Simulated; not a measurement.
# Sb2Mn2Tm, PBE: a self-consistent calculation at fixed positions

Program: an electronic-structure code (development build), plane waves with its own PAW datasets. The cell is a known structure type with other elements put in, at an estimated volume. It was generated, and needn't be a real material.

## Input

Lengths are in Å, energies in eV and positions fractional. Keys for the starting density, mixing and convergence are left out.

```yaml
crystal:
  lattice:
    - [0.0, 4.32501536, 0.0]
    - [4.32501536, 0.0, 0.0]
    - [2.16250768, 2.16250768, -4.97767501]
  atoms:
    - { symbol: Sb, position: [0.375, 0.375, 0.25] }
    - { symbol: Sb, position: [0.625, 0.625, 0.75] }
    - { symbol: Mn, position: [0.75, 0.25, 0.5], spin: 4.5, spin_axis: [0.37016, 0.37016, -0.85204] }
    - { symbol: Mn, position: [0.25, 0.75, 0.5], spin: 4.5, spin_axis: [0.37016, 0.37016, -0.85204] }
    - { symbol: Tm, position: [0.0, 0.0, 0.0], spin: 2, spin_axis: [0.37016, 0.37016, -0.85204] }
kpoints:
  mp_grid: { grid: [5, 5, 4], shift: [0.5, 0.5, 0.5] }
magnetization:
  noncollinear: true
  spin_orbit: false
scf:
  occupations: { method: fermi_dirac }
hamiltonian:
  pseudopotentials: { kind: paw }
  xc: pbe
basis:
  ecutwfc: 420
```

## Result

- Free energy: -33677.9713 eV per cell, -6735.5943 eV per atom (its zero depends on the PAW datasets)
- Energy extrapolated to zero smearing: -33677.7961 eV per cell
- Valence electrons: 83
- k-points at the start of the run: 30
- Spin: spinor wavefunctions
- Total spin moment of the cell: about (2.3, 2.3, -5.3) μB

Electrons near each atom are the smooth valence density's integral over a sphere (radii in Å: Sb 1.40, Mn 1.40, Tm 1.40). The spheres may overlap, only waves up to 11 Å⁻¹ are summed, and the values aren't ionic charges. The spin moments are the program's own, under a smooth weight round each atom that overlaps its neighbours', so an atom can show some of a neighbour's spin and they needn't add up to the total.

| Atom | Electrons | Spin moment (x, y, z), μB |
|---|---|---|
| Sb 1 | 13.65 | 0.00, 0.00, 0.00 |
| Sb 2 | 13.65 | 0.00, 0.00, 0.00 |
| Mn 3 | 14.81 | 0.86, 0.86, -1.97 |
| Mn 4 | 14.81 | 0.86, 0.86, -1.97 |
| Tm 5 | 20.87 | 0.47, 0.47, -1.09 |

Long-wave Fourier components of the smooth valence density, as its integral over the cell times exp(-iG·r), in electrons:

| h k l | d, Å | Re | Im |
|---|---|---|---|
| 0 0 1 | 4.978 | -6.51 | 0.00 |
| 0 1 0 | 3.967 | 2.78 | 0.00 |
| 0 1 1 | 3.967 | 2.78 | 0.00 |
| 1 0 0 | 3.967 | 2.78 | 0.00 |
| 1 0 1 | 3.967 | 2.78 | 0.00 |
| 1 1 1 | 3.058 | 12.8 | 0.00 |
| 1 -1 0 | 3.058 | 12.8 | 0.00 |
| 0 1 2 | 2.633 | 25.7 | 0.00 |
| 0 1 -1 | 2.633 | 25.7 | 0.00 |
| 1 0 2 | 2.633 | 25.7 | 0.00 |
| 1 0 -1 | 2.633 | 25.7 | 0.00 |
| 1 1 0 | 2.606 | 33.4 | 0.00 |
| 1 1 2 | 2.606 | 33.4 | 0.00 |
| 1 -1 1 | 2.606 | 33.4 | 0.00 |

This state isn't known to be the ground state. An open f shell has many self-consistent states, and a run often ends in a higher one.
